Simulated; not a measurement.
# SnCl2N2H4, HSE06: a self-consistent calculation at fixed positions

Program: an electronic-structure code (development build), plane waves with its own PAW datasets. The cell is a known structure type with other elements put in, at an estimated volume. It was generated, and needn't be a real material.

## Input

Lengths are in Å, energies in eV and positions fractional. Keys for the starting density, mixing and convergence are left out.

```yaml
crystal:
  lattice:
    - [0.0, 3.630313, 0.0]
    - [5.974531, -1.815157, 0.0]
    - [1.525507, 0.0, -5.422461]
  atoms:
    - { symbol: Sn, position: [0.0, 0.0, 0.0] }
    - { symbol: Cl, position: [0.8812, 0.7624, 0.7537] }
    - { symbol: Cl, position: [0.1188, 0.2376, 0.2463] }
    - { symbol: "N", position: [0.6067, 0.2134, 0.7706] }
    - { symbol: "N", position: [0.3933, 0.7866, 0.2294] }
    - { symbol: H, position: [0.61, 0.22, 0.566] }
    - { symbol: H, position: [0.39, 0.78, 0.434] }
    - { symbol: H, position: [0.701, 0.402, 0.7762] }
    - { symbol: H, position: [0.299, 0.598, 0.2238] }
kpoints:
  mp_grid: { grid: [4, 2, 2], shift: [0, 0, 0] }
magnetization:
  spin_polarized: false
scf:
  occupations: { method: fermi_dirac }
hamiltonian:
  pseudopotentials: { kind: paw }
  xc: hse06
basis:
  ecutwfc: 420
```

## Result

The hybrid ran on the mesh above. Its free energy and density were then corrected to a 5×3×4 mesh, by adding the change that a PBE run showed between the two meshes.

- Free energy: -9022.6606 eV per cell, -1002.5178 eV per atom (its zero depends on the PAW datasets)
- Valence electrons: 42
- k-points at the start of the run: 12
- Spin: not polarised

Electrons near each atom are the smooth valence density's integral over a sphere (radii in Å: Sn 1.40, Cl 1.28, N 1.02, H 0.66). The spheres may overlap, only waves up to 11 Å⁻¹ are summed, and the values aren't ionic charges.

| Atom | Electrons |
|---|---|
| Sn 1 | 12.31 |
| Cl 2 | 6.35 |
| Cl 3 | 6.35 |
| N 4 | 5.01 |
| N 5 | 5.01 |
| H 6 | 0.76 |
| H 7 | 0.76 |
| H 8 | 0.77 |
| H 9 | 0.77 |

Long-wave Fourier components of the smooth valence density, as its integral over the cell times exp(-iG·r), in electrons:

| h k l | d, Å | Re | Im |
|---|---|---|---|
| 0 1 0 | 5.751 | 13.6 | 0.00 |
| 0 0 1 | 5.423 | 11.6 | 0.00 |
| 0 1 1 | 4.619 | 9.69 | 0.00 |
| 0 1 -1 | 3.501 | 8.60 | 0.00 |
| 1 0 0 | 3.462 | 7.82 | 0.00 |
| 1 -1 0 | 3.462 | 7.82 | 0.00 |
| 1 0 1 | 3.032 | -2.17 | 0.00 |
| 1 -1 -1 | 3.032 | -2.17 | 0.00 |
| 0 2 1 | 2.884 | 8.81 | 0.00 |
| 0 2 0 | 2.876 | -5.42 | 0.00 |
| 1 0 -1 | 2.816 | 17.3 | 0.00 |
| 1 -1 1 | 2.816 | 17.3 | 0.00 |
| 0 1 2 | 2.757 | 7.11 | 0.00 |
| 0 0 2 | 2.711 | -5.05 | 0.00 |

This state isn't known to be the ground state.
